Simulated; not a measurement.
# Pd3Cm, PBE: a self-consistent calculation at fixed positions

Program: an electronic-structure code (development build), plane waves with its own PAW datasets. The cell is strained, with displaced atoms. It was generated, and needn't be a real material.

## Input

Lengths are in Å, energies in eV and positions fractional. Keys for the starting density, mixing and convergence are left out.

```yaml
crystal:
  lattice:
    - [4.19652, -0.025767, -0.010737]
    - [-0.025767, 4.228082, 0.012434]
    - [-0.010737, 0.012434, 4.195991]
  atoms:
    - { symbol: Pd, position: [0.975831, 0.487386, 0.489212], spin: 1.0 }
    - { symbol: Pd, position: [0.568257, 0.953563, 0.527162], spin: -1.0 }
    - { symbol: Pd, position: [0.53662, 0.504986, 0.987912], spin: 1.0 }
    - { symbol: Cm, position: [0.016196, 0.00135, 0.012093], spin: -7.0 }
kpoints:
  mp_grid: { grid: [4, 4, 4], shift: [0.5, 0.5, 0.5] }
magnetization:
  spin_polarized: true
scf:
  occupations: { method: fermi_dirac }
hamiltonian:
  pseudopotentials: { kind: paw }
  xc: pbe
basis:
  ecutwfc: 420
```

## Result

- Free energy: -37115.5112 eV per cell, -9278.8778 eV per atom (its zero depends on the PAW datasets)
- Energy extrapolated to zero smearing: -37115.4546 eV per cell
- Valence electrons: 72
- k-points at the start of the run: 32
- Spin: collinear
- Total spin moment of the cell: about -7.0 μB

Electrons near each atom are the smooth valence density's integral over a sphere (radii in Å: Pd 1.40, Cm 1.40). The spheres may overlap, only waves up to 11 Å⁻¹ are summed, and the values aren't ionic charges. The spin moments are the program's own, from other spheres that don't overlap.

| Atom | Electrons | Spin moment, μB |
|---|---|---|
| Pd 1 | 17.31 | -0.03 |
| Pd 2 | 17.34 | -0.03 |
| Pd 3 | 17.29 | -0.03 |
| Cm 4 | 15.50 | -6.59 |

Long-wave Fourier components of the smooth valence density, as its integral over the cell times exp(-iG·r), in electrons:

| h k l | d, Å | Re | Im |
|---|---|---|---|
| 0 1 0 | 4.228 | -2.27 | 3.32 |
| 1 0 0 | 4.196 | -0.27 | 10.1 |
| 0 0 1 | 4.196 | -1.56 | 1.58 |
| 1 -1 0 | 2.997 | 0.59 | 3.67 |
| 0 1 1 | 2.987 | -2.15 | -0.99 |
| 1 0 -1 | 2.975 | -1.89 | -0.67 |
| 0 1 -1 | 2.970 | -0.83 | -3.15 |
| 1 1 0 | 2.960 | -2.12 | -5.05 |
| 1 0 1 | 2.960 | -3.84 | -8.91 |
| 1 -1 -1 | 2.448 | 34.5 | -7.72 |
| 1 -1 1 | 2.430 | 32.2 | -8.51 |
| 1 1 1 | 2.420 | 34.7 | -3.23 |
| 1 1 -1 | 2.418 | 35.1 | -1.56 |
| 0 2 0 | 2.114 | 28.6 | 5.09 |

This state isn't known to be the ground state. An open f shell has many self-consistent states, and a run often ends in a higher one.
